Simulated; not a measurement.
# In3Tb, BLYP: a self-consistent calculation at fixed positions

Program: an electronic-structure code (development build), plane waves with its own PAW datasets. The cell is a known structure type with other elements put in, at an estimated volume. It was generated, and needn't be a real material.

## Input

Lengths are in Å, energies in eV and positions fractional. Keys for the starting density, mixing and convergence are left out.

```yaml
crystal:
  lattice:
    - [4.633456, 0.0, 0.0]
    - [0.0, 4.633456, 0.0]
    - [0.0, 0.0, 4.633456]
  atoms:
    - { symbol: In, position: [0.0, 0.5, 0.5] }
    - { symbol: In, position: [0.5, 0.0, 0.5] }
    - { symbol: In, position: [0.5, 0.5, 0.0] }
    - { symbol: Tb, position: [0.0, 0.0, 0.0] }
kpoints:
  mp_grid: { grid: [4, 4, 4], shift: [0.0, 0.0, 0.0] }
magnetization:
  spin_polarized: false
scf:
  occupations: { method: fermi_dirac, width: 0.0434 }
  lower_state_search: "off"
hamiltonian:
  pseudopotentials: { kind: paw }
  xc: blyp
basis:
  ecutwfc: 420
```

## Result

- Free energy: -26802.9595 eV per cell, -6700.7399 eV per atom (its zero depends on the PAW datasets)
- Energy extrapolated to zero smearing: -26802.8676 eV per cell
- Valence electrons: 58
- k-points at the start of the run: 10
- Spin: not polarised

Electrons near each atom are the smooth valence density's integral over a sphere (radii in Å: In 1.40, Tb 1.40). The spheres may overlap, only waves up to 11 Å⁻¹ are summed, and the values aren't ionic charges.

| Atom | Electrons |
|---|---|
| In 1 | 11.52 |
| In 2 | 11.52 |
| In 3 | 11.52 |
| Tb 4 | 16.91 |

Long-wave Fourier components of the smooth valence density, as its integral over the cell times exp(-iG·r), in electrons:

| h k l | d, Å | Re | Im |
|---|---|---|---|
| 0 0 1 | 4.633 | 4.93 | 0.00 |
| 0 1 0 | 4.633 | 4.93 | 0.00 |
| 1 0 0 | 4.633 | 4.93 | 0.00 |
| 0 1 1 | 3.276 | 4.18 | 0.00 |
| 0 1 -1 | 3.276 | 4.18 | 0.00 |
| 1 0 1 | 3.276 | 4.18 | 0.00 |
| 1 0 -1 | 3.276 | 4.18 | 0.00 |
| 1 1 0 | 3.276 | 4.18 | 0.00 |
| 1 -1 0 | 3.276 | 4.18 | 0.00 |
| 1 1 1 | 2.675 | 30.9 | 0.00 |
| 1 1 -1 | 2.675 | 30.9 | 0.00 |
| 1 -1 1 | 2.675 | 30.9 | 0.00 |
| 1 -1 -1 | 2.675 | 30.9 | 0.00 |
| 0 0 2 | 2.317 | 26.5 | 0.00 |

A later search on this cell and these settings reached a state 48 meV per atom lower, so the state above isn't the ground state.
